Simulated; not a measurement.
# Nd2Cu2Ga5, r2SCAN: a self-consistent calculation at fixed positions

Program: an electronic-structure code (development build), plane waves with its own PAW datasets. The cell is a crystal's, with a point defect. It was generated, and needn't be a real material.

## Input

Lengths are in Å, energies in eV and positions fractional. Keys for the starting density, mixing and convergence are left out.

```yaml
crystal:
  lattice:
    - [-0.000922, 8.169423, 0.001539]
    - [4.085553, -0.000461, 0.000126]
    - [2.04239, 2.041172, -5.065371]
  atoms:
    - { symbol: Nd, position: [0.056234, 0.136874, 0.756623] }
    - { symbol: Nd, position: [0.572162, 0.12757, 0.740322] }
    - { symbol: Cu, position: [0.260863, 0.515915, 0.969543] }
    - { symbol: Cu, position: [0.763473, 0.497405, 0.983886] }
    - { symbol: Ga, position: [0.444089, 0.383356, 0.215415] }
    - { symbol: Ga, position: [0.184175, 0.87183, 0.224596] }
    - { symbol: Ga, position: [0.692086, 0.876588, 0.234294] }
    - { symbol: Ga, position: [0.36994, 0.740656, 0.503437] }
    - { symbol: Ga, position: [0.86577, 0.730885, 0.530186] }
kpoints:
  mp_grid: { grid: [3, 5, 4], shift: [0.0, 0.0, 0.5] }
magnetization:
  spin_polarized: false
scf:
  occupations: { method: fermi_dirac }
  lower_state_search: standard
hamiltonian:
  pseudopotentials: { kind: paw }
  xc: r2scan
basis:
  ecutwfc: 500
```

## Result

- Free energy: -46902.2814 eV per cell, -5211.3646 eV per atom (its zero depends on the PAW datasets)
- Energy extrapolated to zero smearing: -46901.9175 eV per cell
- Valence electrons: 131
- k-points at the start of the run: 30
- Spin: not polarised

Electrons near each atom are the smooth valence density's integral over a sphere (radii in Å: Nd 1.40, Cu 1.40, Ga 1.40). The spheres may overlap, only waves up to 11 Å⁻¹ are summed, and the values aren't ionic charges.

| Atom | Electrons |
|---|---|
| Nd 1 | 11.56 |
| Nd 2 | 11.63 |
| Cu 3 | 18.80 |
| Cu 4 | 18.84 |
| Ga 5 | 12.32 |
| Ga 6 | 12.27 |
| Ga 7 | 12.32 |
| Ga 8 | 12.42 |
| Ga 9 | 12.24 |

Long-wave Fourier components of the smooth valence density, as its integral over the cell times exp(-iG·r), in electrons:

| h k l | d, Å | Re | Im |
|---|---|---|---|
| 1 0 0 | 7.578 | -10.3 | -2.62 |
| 1 0 1 | 5.205 | -4.69 | 9.71 |
| 0 0 1 | 5.066 | 16.8 | -5.23 |
| 0 1 0 | 3.789 | -15.7 | 17.0 |
| 0 1 1 | 3.789 | -12.0 | -18.8 |
| 2 0 0 | 3.789 | -28.7 | 5.54 |
| 2 0 1 | 3.788 | -28.2 | -2.21 |
| 1 0 -1 | 3.631 | 3.24 | -11.5 |
| 1 -1 0 | 3.596 | 6.57 | -2.79 |
| 1 1 1 | 3.596 | 10.8 | -4.03 |
| 1 -1 -1 | 3.214 | 5.38 | 7.35 |
| 1 1 0 | 3.214 | 6.00 | 8.28 |
| 2 -1 0 | 2.889 | 31.6 | -2.37 |
| 2 1 1 | 2.888 | 32.1 | -3.76 |

This state isn't known to be the ground state.
